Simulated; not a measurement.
# Rb2LiAlF6, r2SCAN: a self-consistent calculation at fixed positions

Program: an electronic-structure code (development build), plane waves with its own PAW datasets. The cell is a known structure type with other elements put in, at an estimated volume. It was generated, and needn't be a real material.

## Input

Lengths are in Å, energies in eV and positions fractional. Keys for the starting density, mixing and convergence are left out.

```yaml
crystal:
  lattice:
    - [0.0, 3.974125, 3.974125]
    - [3.974125, 0.0, 3.974125]
    - [3.974125, 3.974125, 0.0]
  atoms:
    - { symbol: Rb, position: [0.25, 0.25, 0.25] }
    - { symbol: Rb, position: [0.75, 0.75, 0.75] }
    - { symbol: Li, position: [0.5, 0.5, 0.5] }
    - { symbol: Al, position: [0.0, 0.0, 0.0] }
    - { symbol: F, position: [0.7689, 0.2311, 0.2311] }
    - { symbol: F, position: [0.2311, 0.7689, 0.2311] }
    - { symbol: F, position: [0.2311, 0.7689, 0.7689] }
    - { symbol: F, position: [0.7689, 0.2311, 0.7689] }
    - { symbol: F, position: [0.2311, 0.2311, 0.7689] }
    - { symbol: F, position: [0.7689, 0.7689, 0.2311] }
kpoints:
  mp_grid: { grid: [4, 4, 4], shift: [0.0, 0.0, 0.0] }
magnetization:
  spin_polarized: false
scf:
  occupations: { method: fermi_dirac, width: 0.1245 }
  lower_state_search: "off"
hamiltonian:
  pseudopotentials: { kind: paw }
  xc: r2scan
basis:
  ecutwfc: 500
```

## Result

- Free energy: -12177.1101 eV per cell, -1217.7110 eV per atom (its zero depends on the PAW datasets)
- Energy extrapolated to zero smearing: -12177.1101 eV per cell
- Valence electrons: 66
- k-points at the start of the run: 8
- Spin: not polarised

Electrons near each atom are the smooth valence density's integral over a sphere (radii in Å: Rb 1.40, Li 1.40, Al 1.40, F 0.96). The spheres may overlap, only waves up to 11 Å⁻¹ are summed, and the values aren't ionic charges.

| Atom | Electrons |
|---|---|
| Rb 1 | 7.53 |
| Rb 2 | 7.53 |
| Li 3 | 2.88 |
| Al 4 | 4.27 |
| F 5 | 6.80 |
| F 6 | 6.80 |
| F 7 | 6.80 |
| F 8 | 6.80 |
| F 9 | 6.80 |
| F 10 | 6.80 |

Long-wave Fourier components of the smooth valence density, as its integral over the cell times exp(-iG·r), in electrons:

| h k l | d, Å | Re | Im |
|---|---|---|---|
| 0 1 0 | 4.589 | 3.59 | 0.00 |
| 1 0 0 | 4.589 | 3.59 | 0.00 |
| 1 1 1 | 4.589 | 3.59 | 0.00 |
| 0 0 1 | 4.589 | 3.59 | 0.00 |
| 0 1 1 | 3.974 | 4.51 | 0.00 |
| 1 0 1 | 3.974 | 4.51 | 0.00 |
| 1 1 0 | 3.974 | 4.51 | 0.00 |
| 1 2 1 | 2.810 | -0.41 | 0.00 |
| 2 1 1 | 2.810 | -0.41 | 0.00 |
| 0 1 -1 | 2.810 | -0.41 | 0.00 |
| 1 0 -1 | 2.810 | -0.41 | 0.00 |
| 1 1 2 | 2.810 | -0.41 | 0.00 |
| 1 -1 0 | 2.810 | -0.41 | 0.00 |
| 0 2 1 | 2.397 | -2.65 | 0.00 |

This state isn't known to be the ground state.
